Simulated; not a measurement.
# Rh8La8In16, PBE: a self-consistent calculation at fixed positions

Program: an electronic-structure code (development build), plane waves with its own PAW datasets. The cell is strained, with displaced atoms. It was generated, and needn't be a real material.

## Input

Lengths are in Å, energies in eV and positions fractional. Keys for the starting density, mixing and convergence are left out.

```yaml
crystal:
  lattice:
    - [9.02863, 0.132514, -0.285414]
    - [4.362686, -10.303826, 0.039344]
    - [4.767475, 0.207379, -8.266758]
  atoms:
    - { symbol: Rh, position: [0.015725, 0.213809, 0.749812] }
    - { symbol: Rh, position: [0.019739, 0.70906, 0.74878] }
    - { symbol: Rh, position: [0.515055, 0.21266, 0.752749] }
    - { symbol: Rh, position: [0.525737, 0.710572, 0.73915] }
    - { symbol: Rh, position: [0.482753, 0.284831, 0.237999] }
    - { symbol: Rh, position: [0.484841, 0.794655, 0.240158] }
    - { symbol: Rh, position: [0.979574, 0.28712, 0.249576] }
    - { symbol: Rh, position: [0.984691, 0.788304, 0.244333] }
    - { symbol: La, position: [0.155879, 0.436096, 0.755175] }
    - { symbol: La, position: [0.161162, 0.934723, 0.748941] }
    - { symbol: La, position: [0.664252, 0.433205, 0.746597] }
    - { symbol: La, position: [0.65561, 0.93839, 0.742959] }
    - { symbol: La, position: [0.346081, 0.060549, 0.252761] }
    - { symbol: La, position: [0.351701, 0.555972, 0.243741] }
    - { symbol: La, position: [0.847707, 0.062595, 0.246315] }
    - { symbol: La, position: [0.846442, 0.569383, 0.24057] }
    - { symbol: In, position: [0.211714, 0.144354, 0.949589] }
    - { symbol: In, position: [0.20161, 0.645873, 0.942085] }
    - { symbol: In, position: [0.704374, 0.147797, 0.938408] }
    - { symbol: In, position: [0.703638, 0.650281, 0.942902] }
    - { symbol: In, position: [0.078789, 0.35532, 0.459858] }
    - { symbol: In, position: [0.107412, 0.849783, 0.444657] }
    - { symbol: In, position: [0.603693, 0.353638, 0.443564] }
    - { symbol: In, position: [0.603762, 0.846575, 0.451981] }
    - { symbol: In, position: [0.301027, 0.356793, 0.052229] }
    - { symbol: In, position: [0.290408, 0.850545, 0.059619] }
    - { symbol: In, position: [0.798358, 0.353024, 0.044888] }
    - { symbol: In, position: [0.799478, 0.84924, 0.047604] }
    - { symbol: In, position: [0.394381, 0.154246, 0.561283] }
    - { symbol: In, position: [0.400697, 0.64675, 0.557751] }
    - { symbol: In, position: [0.898808, 0.150588, 0.555945] }
    - { symbol: In, position: [0.905721, 0.651947, 0.554625] }
kpoints:
  mp_grid: { grid: [3, 2, 3], shift: [0.5, 0.0, 0.5] }
magnetization:
  spin_polarized: false
scf:
  occupations: { method: fermi_dirac }
  lower_state_search: "off"
hamiltonian:
  pseudopotentials: { kind: paw }
  xc: pbe
basis:
  ecutwfc: 420
```

## Result

- Free energy: -190809.1448 eV per cell, -5962.7858 eV per atom (its zero depends on the PAW datasets)
- Energy extrapolated to zero smearing: -190808.8558 eV per cell
- Valence electrons: 432
- k-points at the start of the run: 10
- Spin: not polarised

Electrons near each atom are the smooth valence density's integral over a sphere (radii in Å: Rh 1.40, La 1.40, In 1.40). The spheres may overlap, only waves up to 11 Å⁻¹ are summed, and the values aren't ionic charges.

| Atom | Electrons |
|---|---|
| Rh 1 | 16.29 |
| Rh 2 | 16.30 |
| Rh 3 | 16.29 |
| Rh 4 | 16.27 |
| Rh 5 | 16.24 |
| Rh 6 | 16.29 |
| Rh 7 | 16.23 |
| Rh 8 | 16.27 |
| La 9 | 8.26 |
| La 10 | 8.24 |
| La 11 | 8.27 |
| La 12 | 8.25 |
| La 13 | 8.26 |
| La 14 | 8.24 |
| La 15 | 8.23 |
| La 16 | 8.24 |
| In 17 | 11.55 |
| In 18 | 11.55 |
| In 19 | 11.56 |
| In 20 | 11.55 |
| In 21 | 11.53 |
| In 22 | 11.53 |
| In 23 | 11.52 |
| In 24 | 11.55 |
| In 25 | 11.54 |
| In 26 | 11.55 |
| In 27 | 11.54 |
| In 28 | 11.56 |
| In 29 | 11.53 |
| In 30 | 11.54 |
| In 31 | 11.55 |
| In 32 | 11.55 |

Long-wave Fourier components of the smooth valence density, as its integral over the cell times exp(-iG·r), in electrons:

| h k l | d, Å | Re | Im |
|---|---|---|---|
| 0 1 0 | 10.362 | -0.97 | 0.40 |
| 0 0 1 | 8.108 | 2.42 | 3.78 |
| 1 0 1 | 7.648 | -2.29 | -1.04 |
| 1 1 1 | 7.435 | -1.07 | 2.09 |
| 1 0 0 | 7.218 | 1.32 | 1.59 |
| 1 1 0 | 7.182 | -0.66 | -0.51 |
| 0 1 -1 | 6.492 | -1.59 | 1.02 |
| 0 1 1 | 6.284 | 1.55 | -2.86 |
| 1 -1 1 | 5.366 | -0.61 | -3.36 |
| 0 2 0 | 5.181 | -110 | 1.07 |
| 1 -1 0 | 5.155 | -2.03 | -2.08 |
| 1 2 1 | 5.150 | -0.10 | -1.78 |
| 1 2 0 | 5.116 | -1.57 | -3.47 |
| 1 0 2 | 4.692 | -0.77 | 4.25 |

This state isn't known to be the ground state.
